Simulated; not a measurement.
# WSn3, a composed functional: a self-consistent calculation at fixed positions

Program: an electronic-structure code (development build), plane waves with its own PAW datasets. The cell is a known structure type with other elements put in, at an estimated volume. It was generated, and needn't be a real material.

## Input

Lengths are in Å, energies in eV and positions fractional. Keys for the starting density, mixing and convergence are left out.

```yaml
crystal:
  lattice:
    - [4.56227, 0.0, 0.0]
    - [0.0, 4.56227, 0.0]
    - [0.0, 0.0, 4.56227]
  atoms:
    - { symbol: W, position: [0.0, 0.0, 0.0] }
    - { symbol: Sn, position: [0.0, 0.5, 0.5] }
    - { symbol: Sn, position: [0.5, 0.0, 0.5] }
    - { symbol: Sn, position: [0.5, 0.5, 0.0] }
kpoints:
  mp_grid: { grid: [4, 4, 4], shift: [0.5, 0.5, 0.5] }
magnetization:
  spin_polarized: false
scf:
  occupations: { method: cold, width: 0.0472 }
  lower_state_search: "off"
hamiltonian:
  pseudopotentials: { kind: paw }
  xc: { exchange: { slater: 0.47, pbe: 0.53 }, correlation: vwn5 }
basis:
  ecutwfc: 420
```

## Result

- Free energy: -28268.1978 eV per cell, -7067.0495 eV per atom (its zero depends on the PAW datasets)
- Energy extrapolated to zero smearing: -28268.1965 eV per cell
- Valence electrons: 56
- k-points at the start of the run: 4
- Spin: not polarised

Electrons near each atom are the smooth valence density's integral over a sphere (radii in Å: W 1.40, Sn 1.40). The spheres may overlap, only waves up to 11 Å⁻¹ are summed, and the values aren't ionic charges.

| Atom | Electrons |
|---|---|
| W 1 | 12.06 |
| Sn 2 | 12.23 |
| Sn 3 | 12.23 |
| Sn 4 | 12.23 |

Long-wave Fourier components of the smooth valence density, as its integral over the cell times exp(-iG·r), in electrons:

| h k l | d, Å | Re | Im |
|---|---|---|---|
| 0 0 1 | 4.562 | -0.32 | 0.00 |
| 0 1 0 | 4.562 | -0.32 | 0.00 |
| 1 0 0 | 4.562 | -0.32 | 0.00 |
| 0 1 1 | 3.226 | -0.81 | 0.00 |
| 0 1 -1 | 3.226 | -0.81 | 0.00 |
| 1 0 1 | 3.226 | -0.81 | 0.00 |
| 1 0 -1 | 3.226 | -0.81 | 0.00 |
| 1 1 0 | 3.226 | -0.81 | 0.00 |
| 1 -1 0 | 3.226 | -0.81 | 0.00 |
| 1 1 1 | 2.634 | 27.8 | 0.00 |
| 1 1 -1 | 2.634 | 27.8 | 0.00 |
| 1 -1 1 | 2.634 | 27.8 | 0.00 |
| 1 -1 -1 | 2.634 | 27.8 | 0.00 |
| 0 0 2 | 2.281 | 23.4 | 0.00 |

This state isn't known to be the ground state.
